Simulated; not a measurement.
# N2Zr2Cl2, PBE with spin-orbit coupling: a self-consistent calculation at fixed positions

Program: an electronic-structure code (development build), plane waves with its own PAW datasets. The cell matches entry 1537492 of the Crystallography Open Database, at 1.028 times its volume per atom.

## Input

Lengths are in Å, energies in eV and positions fractional. Keys for the starting density, mixing and convergence are left out.

```yaml
crystal:
  lattice:
    - [2.10043038, 0.0, 0.0]
    - [-1.05021519, 1.81902721, 0.0]
    - [0.0, 0.0, 9.32021821]
  atoms:
    - { symbol: "N", position: [0.3333, 0.6666, 0.1] }
    - { symbol: "N", position: [0.6666, 0.3333, 0.9] }
    - { symbol: Zr, position: [0.0, 0.0, 0.147] }
    - { symbol: Zr, position: [0.0, 0.0, 0.853] }
    - { symbol: Cl, position: [0.6666, 0.3333, 0.332] }
    - { symbol: Cl, position: [0.3333, 0.6666, 0.668] }
kpoints:
  mp_grid: { grid: [10, 10, 2], shift: [0.0, 0.0, 0.0] }
magnetization:
  noncollinear: true
  spin_orbit: true
scf:
  occupations: { method: fermi_dirac }
hamiltonian:
  pseudopotentials: { kind: paw_fr }
  xc: pbe
basis:
  ecutwfc: 420
```

## Result

- Free energy: -11151.6351 eV per cell, -1858.6059 eV per atom (its zero depends on the PAW datasets)
- Energy extrapolated to zero smearing: -11151.5817 eV per cell
- Valence electrons: 48
- k-points at the start of the run: 62
- Spin: spinor wavefunctions, with every site's spin moment under 0.01 μB

Electrons near each atom are the smooth valence density's integral over a sphere (radii in Å: N 1.02, Zr 1.40, Cl 1.28). The spheres may overlap, only waves up to 11 Å⁻¹ are summed, and the values aren't ionic charges.

| Atom | Electrons |
|---|---|
| N 1 | 10.43 |
| N 2 | 10.43 |
| Zr 3 | 22.47 |
| Zr 4 | 22.47 |
| Cl 5 | 8.49 |
| Cl 6 | 8.49 |

Long-wave Fourier components of the smooth valence density, as the integral over the cell of the density times exp(-iG·r), in electrons:

| h k l | d, Å | Re | Im |
|---|---|---|---|
| 0 0 1 | 9.320 | 14.8 | 0.00 |
| 0 0 2 | 4.660 | -7.71 | 0.00 |
| 0 0 3 | 3.107 | -7.32 | 0.00 |
| 0 0 4 | 2.330 | -14.2 | 0.00 |
| 0 0 5 | 1.864 | -6.09 | 0.00 |
| 0 1 0 | 1.819 | 2.11 | 0.00 |
| 1 0 0 | 1.819 | 2.11 | 0.00 |
| 1 -1 0 | 1.819 | 2.11 | 0.00 |
| 0 1 1 | 1.785 | 2.34 | 0.00 |
| 0 1 -1 | 1.785 | 1.40 | 0.00 |
| 1 0 1 | 1.785 | 1.40 | 0.00 |
| 1 0 -1 | 1.785 | 2.34 | 0.00 |
| 1 -1 1 | 1.785 | 2.34 | 0.00 |
| 1 -1 -1 | 1.785 | 1.40 | 0.00 |

This state isn't known to be the ground state.
